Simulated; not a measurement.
# VN2I2, a composed functional: a self-consistent calculation at fixed positions

Program: an electronic-structure code (development build), plane waves with its own PAW datasets. The cell is a known structure type with other elements put in, at an estimated volume. It was generated, and needn't be a real material.

## Input

Lengths are in Å, energies in eV and positions fractional. Keys for the starting density, mixing and convergence are left out.

```yaml
crystal:
  lattice:
    - [-4.292112, 0.0, 0.0]
    - [0.0, -4.492764, 4.43273]
    - [0.0, 4.492764, 4.43273]
  atoms:
    - { symbol: V, position: [0.0, 0.0, 0.0], spin: 2.0 }
    - { symbol: "N", position: [0.0, 0.75, 0.25], spin: 0.0 }
    - { symbol: "N", position: [0.0, 0.25, 0.75], spin: 0.0 }
    - { symbol: I, position: [0.5, 0.226, 0.226], spin: 0.0 }
    - { symbol: I, position: [0.5, 0.774, 0.774], spin: 0.0 }
kpoints:
  mp_grid: { grid: [4, 3, 3], shift: [0, 0, 0] }
magnetization:
  spin_polarized: true
scf:
  occupations: { method: fermi_dirac, width: 0.0309 }
hamiltonian:
  pseudopotentials: { kind: paw }
  xc: { preset: r2scan0, exx: 0.339 }
basis:
  ecutwfc: 500
```

## Result

- Free energy: -18734.9987 eV per cell, -3746.9997 eV per atom (its zero depends on the PAW datasets)
- Energy extrapolated to zero smearing: -18734.9987 eV per cell
- Valence electrons: 57
- k-points at the start of the run: 12
- Spin: collinear
- Total spin moment of the cell: about -3.0 μB

Electrons near each atom are the smooth valence density's integral over a sphere (radii in Å: V 1.40, N 1.02, I 1.40). The spheres may overlap, only waves up to 11 Å⁻¹ are summed, and the values aren't ionic charges. The spin moments are the program's own, from other spheres that don't overlap.

| Atom | Electrons | Spin moment, μB |
|---|---|---|
| V 1 | 11.63 | 2.18 |
| N 2 | 4.14 | -2.21 |
| N 3 | 4.14 | -2.21 |
| I 4 | 15.10 | -0.14 |
| I 5 | 15.10 | -0.14 |

Long-wave Fourier components of the smooth valence density, as its integral over the cell times exp(-iG·r), in electrons:

| h k l | d, Å | Re | Im |
|---|---|---|---|
| 0 0 1 | 6.311 | 15.8 | 0.00 |
| 0 1 0 | 6.311 | 15.8 | 0.00 |
| 0 1 -1 | 4.493 | 28.4 | 0.00 |
| 0 1 1 | 4.433 | -6.88 | 0.00 |
| 1 0 0 | 4.292 | -8.00 | 0.00 |
| 1 0 1 | 3.549 | 5.62 | 0.00 |
| 1 0 -1 | 3.549 | 5.60 | 0.00 |
| 1 1 0 | 3.549 | 5.62 | 0.00 |
| 1 -1 0 | 3.549 | 5.60 | 0.00 |
| 0 0 2 | 3.155 | -18.1 | 0.00 |
| 0 2 0 | 3.155 | -18.1 | 0.00 |
| 1 1 -1 | 3.103 | -18.9 | 0.00 |
| 1 -1 1 | 3.103 | -18.9 | 0.00 |
| 1 1 1 | 3.083 | 34.7 | 0.00 |

This state isn't known to be the ground state. A hybrid can settle in a wrong state on a partly filled d or f shell, so these values are doubtful.
